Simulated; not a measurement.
# La3CoIn, r2SCAN0: a self-consistent calculation at fixed positions

Program: an electronic-structure code (development build), plane waves with its own PAW datasets. The cell is a known structure type with other elements put in, at an estimated volume. It was generated, and needn't be a real material.

## Input

Lengths are in Å, energies in eV and positions fractional. Keys for the starting density, mixing and convergence are left out.

```yaml
crystal:
  lattice:
    - [5.23035294, 0.0, 0.0]
    - [0.0, 5.23035294, 0.0]
    - [0.0, 0.0, 5.23035294]
  atoms:
    - { symbol: La, position: [0.5, 0.5, 0.0] }
    - { symbol: La, position: [0.0, 0.5, 0.5] }
    - { symbol: La, position: [0.5, 0.0, 0.5] }
    - { symbol: Co, position: [0.5, 0.5, 0.5], spin: 3.0 }
    - { symbol: In, position: [0.0, 0.0, 0.0] }
kpoints:
  mp_grid: { grid: [2, 2, 2], shift: [0, 0, 0] }
magnetization:
  spin_polarized: true
scf:
  occupations: { method: fermi_dirac }
hamiltonian:
  pseudopotentials: { kind: paw }
  xc: r2scan0
basis:
  ecutwfc: 500
```

## Result

The hybrid ran on the mesh above. Its free energy and density were then corrected to a 4×4×4 mesh, by adding the change that an r2SCAN run showed between the two meshes.

- Free energy: -29534.5787 eV per cell, -5906.9157 eV per atom (its zero depends on the PAW datasets)
- Valence electrons: 63
- k-points at the start of the run: 4
- Spin: collinear
- Total spin moment of the cell: about -0.8 μB

Electrons near each atom are the smooth valence density's integral over a sphere (radii in Å: La 1.40, Co 1.39, In 1.40). The spheres may overlap, only waves up to 11 Å⁻¹ are summed, and the values aren't ionic charges. The spin moments are the program's own, from other spheres that don't overlap.

| Atom | Electrons | Spin moment, μB |
|---|---|---|
| La 1 | 8.30 | -0.03 |
| La 2 | 8.30 | -0.03 |
| La 3 | 8.30 | -0.03 |
| Co 4 | 17.33 | -0.23 |
| In 5 | 11.41 | -0.16 |

Long-wave Fourier components of the smooth valence density, as its integral over the cell times exp(-iG·r), in electrons:

| h k l | d, Å | Re | Im |
|---|---|---|---|
| 0 0 1 | 5.230 | -12.2 | 0.00 |
| 0 1 0 | 5.230 | -12.2 | 0.00 |
| 1 0 0 | 5.230 | -12.2 | 0.00 |
| 0 1 1 | 3.698 | 17.7 | 0.00 |
| 0 1 -1 | 3.698 | 17.7 | 0.00 |
| 1 0 1 | 3.698 | 17.7 | 0.00 |
| 1 0 -1 | 3.698 | 17.7 | 0.00 |
| 1 1 0 | 3.698 | 17.7 | 0.00 |
| 1 -1 0 | 3.698 | 17.7 | 0.00 |
| 1 1 1 | 3.020 | 6.68 | 0.00 |
| 1 1 -1 | 3.020 | 6.68 | 0.00 |
| 1 -1 1 | 3.020 | 6.68 | 0.00 |
| 1 -1 -1 | 3.020 | 6.68 | 0.00 |
| 0 0 2 | 2.615 | 27.5 | 0.00 |

This state isn't known to be the ground state.
